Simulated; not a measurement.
# Ru2O4, PBE with spin-orbit coupling: a self-consistent calculation at fixed positions

Program: an electronic-structure code (development build), plane waves with its own PAW datasets. The cell is strained, with displaced atoms. It was generated, and needn't be a real material.

## Input

Lengths are in Å, energies in eV and positions fractional. Keys for the starting density, mixing and convergence are left out.

```yaml
crystal:
  lattice:
    - [4.465757, 0.010523, -0.015597]
    - [0.010523, 4.511037, 0.015725]
    - [-0.010769, 0.010858, 3.097104]
  atoms:
    - { symbol: Ru, position: [0.930186, 0.010826, 0.994867], spin: 2, spin_axis: [-0.00348, 0.00351, 0.99999] }
    - { symbol: Ru, position: [0.500027, 0.489263, 0.466774], spin: 2, spin_axis: [-0.00348, 0.00351, 0.99999] }
    - { symbol: O, position: [0.323724, 0.323519, 0.925455] }
    - { symbol: O, position: [0.237614, 0.786123, 0.476636] }
    - { symbol: O, position: [0.693053, 0.717827, 0.000727] }
    - { symbol: O, position: [0.835368, 0.197335, 0.417903] }
kpoints:
  mp_grid: { grid: [4, 4, 6], shift: [0.5, 0.5, 0.0] }
magnetization:
  noncollinear: true
  spin_orbit: true
scf:
  occupations: { method: fermi_dirac }
hamiltonian:
  pseudopotentials: { kind: paw_fr }
  xc: pbe
basis:
  ecutwfc: 420
```

## Result

- Free energy: -14022.6232 eV per cell, -2337.1039 eV per atom (its zero depends on the PAW datasets)
- Energy extrapolated to zero smearing: -14022.5635 eV per cell
- Valence electrons: 56
- k-points at the start of the run: 96
- Spin: spinor wavefunctions, with every site's spin moment under 0.01 μB

Electrons near each atom are the smooth valence density's integral over a sphere (radii in Å: Ru 1.40, O 0.95). The spheres may overlap, only waves up to 11 Å⁻¹ are summed, and the values aren't ionic charges.

| Atom | Electrons |
|---|---|
| Ru 1 | 16.70 |
| Ru 2 | 16.37 |
| O 3 | 5.78 |
| O 4 | 5.70 |
| O 5 | 5.91 |
| O 6 | 6.04 |

Long-wave Fourier components of the smooth valence density, as the integral over the cell of the density times exp(-iG·r), in electrons:

| h k l | d, Å | Re | Im |
|---|---|---|---|
| 0 1 0 | 4.511 | -0.52 | -1.03 |
| 1 0 0 | 4.466 | -2.31 | 4.60 |
| 1 1 0 | 3.181 | 21.5 | 3.90 |
| 1 -1 0 | 3.166 | 20.3 | 6.89 |
| 0 0 1 | 3.097 | 0.40 | -2.58 |
| 0 1 1 | 2.562 | 12.0 | 0.53 |
| 1 0 -1 | 2.553 | 7.72 | 4.87 |
| 0 1 -1 | 2.545 | 11.4 | -0.25 |
| 1 0 1 | 2.537 | 12.8 | 4.99 |
| 0 2 0 | 2.256 | 2.69 | 0.74 |
| 2 0 0 | 2.233 | 1.47 | 8.30 |
| 1 -1 -1 | 2.225 | 9.97 | 1.17 |
| 1 1 -1 | 2.219 | -9.59 | 8.11 |
| 1 1 1 | 2.219 | -12.8 | -0.46 |

This state isn't known to be the ground state.
